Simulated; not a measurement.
# CdZr, PBE: a self-consistent calculation at fixed positions

Program: an electronic-structure code (development build), plane waves with its own PAW datasets. The cell is a known structure type with other elements put in, then strained and with its atoms displaced. It was generated, and needn't be a real material.

## Input

Lengths are in Å, energies in eV and positions fractional. Keys for the starting density, mixing and convergence are left out.

```yaml
crystal:
  lattice:
    - [3.583904, 0.01376, -0.067254]
    - [0.01376, 3.705707, 0.001616]
    - [-0.067254, 0.001616, 3.750046]
  atoms:
    - { symbol: Cd, position: [0.020533, 0.98109, 0.898194] }
    - { symbol: Zr, position: [0.464436, 0.540495, 0.506631] }
kpoints:
  mp_grid: { grid: [5, 5, 5], shift: [0.5, 0.5, 0.5] }
magnetization:
  spin_polarized: false
scf:
  occupations: { method: fermi_dirac, width: 0.049 }
  lower_state_search: "off"
hamiltonian:
  pseudopotentials: { kind: paw }
  xc: pbe
basis:
  ecutwfc: 420
```

## Result

- Free energy: -12437.8985 eV per cell, -6218.9492 eV per atom (its zero depends on the PAW datasets)
- Energy extrapolated to zero smearing: -12437.8962 eV per cell
- Valence electrons: 32
- k-points at the start of the run: 63
- Spin: not polarised

Electrons near each atom are the smooth valence density's integral over a sphere (radii in Å: Cd 1.40, Zr 1.40). The spheres may overlap, only waves up to 11 Å⁻¹ are summed, and the values aren't ionic charges.

| Atom | Electrons |
|---|---|
| Cd 1 | 18.87 |
| Zr 2 | 9.83 |

Long-wave Fourier components of the smooth valence density, as its integral over the cell times exp(-iG·r), in electrons:

| h k l | d, Å | Re | Im |
|---|---|---|---|
| 0 0 1 | 3.748 | 4.96 | 9.51 |
| 0 1 0 | 3.706 | 8.11 | 3.67 |
| 1 0 0 | 3.582 | 8.01 | -3.51 |
| 1 0 -1 | 2.638 | 13.5 | -7.19 |
| 0 1 1 | 2.637 | 13.6 | 6.94 |
| 0 1 -1 | 2.634 | 15.4 | -7.09 |
| 1 1 0 | 2.585 | 16.8 | -0.26 |
| 1 -1 0 | 2.566 | 15.7 | -0.74 |
| 1 0 1 | 2.543 | 14.9 | 6.62 |
| 1 1 -1 | 2.154 | 4.30 | -6.08 |
| 1 -1 -1 | 2.144 | 3.08 | -9.49 |
| 1 1 1 | 2.103 | 4.35 | 5.96 |
| 1 -1 1 | 2.091 | 5.79 | 2.22 |
| 0 0 2 | 1.874 | 5.31 | 7.84 |

This state isn't known to be the ground state.
